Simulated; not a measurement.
# Br6C2H2, a composed functional: a self-consistent calculation at fixed positions

Program: an electronic-structure code (development build), plane waves with its own PAW datasets. The cell is a known structure type with other elements put in, then strained and with its atoms displaced. It was generated, and needn't be a real material.

## Input

Lengths are in Å, energies in eV and positions fractional. Keys for the starting density, mixing and convergence are left out.

```yaml
crystal:
  lattice:
    - [3.138885, 5.434001, 0.038688]
    - [-3.130979, 5.429436, -0.015391]
    - [0.059622, 0.014829, 6.899455]
  atoms:
    - { symbol: Br, position: [0.350898, 0.684216, 0.992966] }
    - { symbol: Br, position: [0.309647, 0.037233, 0.510297] }
    - { symbol: Br, position: [0.958997, 0.356551, 0.007087] }
    - { symbol: Br, position: [0.64642, 0.302504, 0.503902] }
    - { symbol: Br, position: [0.690577, 0.931119, 0.00112] }
    - { symbol: Br, position: [0.043792, 0.643475, 0.497297] }
    - { symbol: C, position: [0.643797, 0.683723, 0.09049] }
    - { symbol: C, position: [0.331809, 0.337317, 0.598771] }
    - { symbol: H, position: [0.664652, 0.68693, 0.226649] }
    - { symbol: H, position: [0.329349, 0.343746, 0.746503] }
kpoints:
  mp_grid: { grid: [4, 4, 3], shift: [0.5, 0.5, 0.0] }
magnetization:
  spin_polarized: false
scf:
  occupations: { method: gaussian, width: 0.0745 }
  lower_state_search: "off"
hamiltonian:
  pseudopotentials: { kind: paw }
  xc: { exchange: r2scan, correlation: pbe }
basis:
  ecutwfc: 500
```

## Result

- Free energy: -17288.7187 eV per cell, -1728.8719 eV per atom (its zero depends on the PAW datasets)
- Energy extrapolated to zero smearing: -17288.7187 eV per cell
- Valence electrons: 52
- k-points at the start of the run: 24
- Spin: not polarised

Electrons near each atom are the smooth valence density's integral over a sphere (radii in Å: Br 1.40, C 1.06, H 0.66). The spheres may overlap, only waves up to 11 Å⁻¹ are summed, and the values aren't ionic charges.

| Atom | Electrons |
|---|---|
| Br 1 | 6.16 |
| Br 2 | 6.10 |
| Br 3 | 6.09 |
| Br 4 | 6.15 |
| Br 5 | 6.34 |
| Br 6 | 6.13 |
| C 7 | 4.17 |
| C 8 | 3.94 |
| H 9 | 1.08 |
| H 10 | 0.97 |

Long-wave Fourier components of the smooth valence density, as its integral over the cell times exp(-iG·r), in electrons:

| h k l | d, Å | Re | Im |
|---|---|---|---|
| 0 0 1 | 6.899 | 0.21 | 0.54 |
| 1 0 0 | 5.433 | -4.37 | -0.42 |
| 1 1 0 | 5.432 | -4.80 | -0.17 |
| 0 1 0 | 5.427 | -4.27 | 1.06 |
| 1 0 1 | 4.304 | 4.02 | 7.24 |
| 0 1 -1 | 4.292 | -4.46 | 8.59 |
| 1 1 1 | 4.277 | -4.54 | -7.91 |
| 1 1 -1 | 4.259 | 3.16 | -8.43 |
| 0 1 1 | 4.239 | 3.52 | 8.42 |
| 1 0 -1 | 4.233 | -4.53 | 7.90 |
| 0 0 2 | 3.449 | 21.2 | -5.72 |
| 2 1 0 | 3.138 | -2.73 | -0.28 |
| 1 -1 0 | 3.135 | -2.66 | 0.97 |
| 1 2 0 | 3.134 | -2.90 | -1.57 |

This state isn't known to be the ground state.
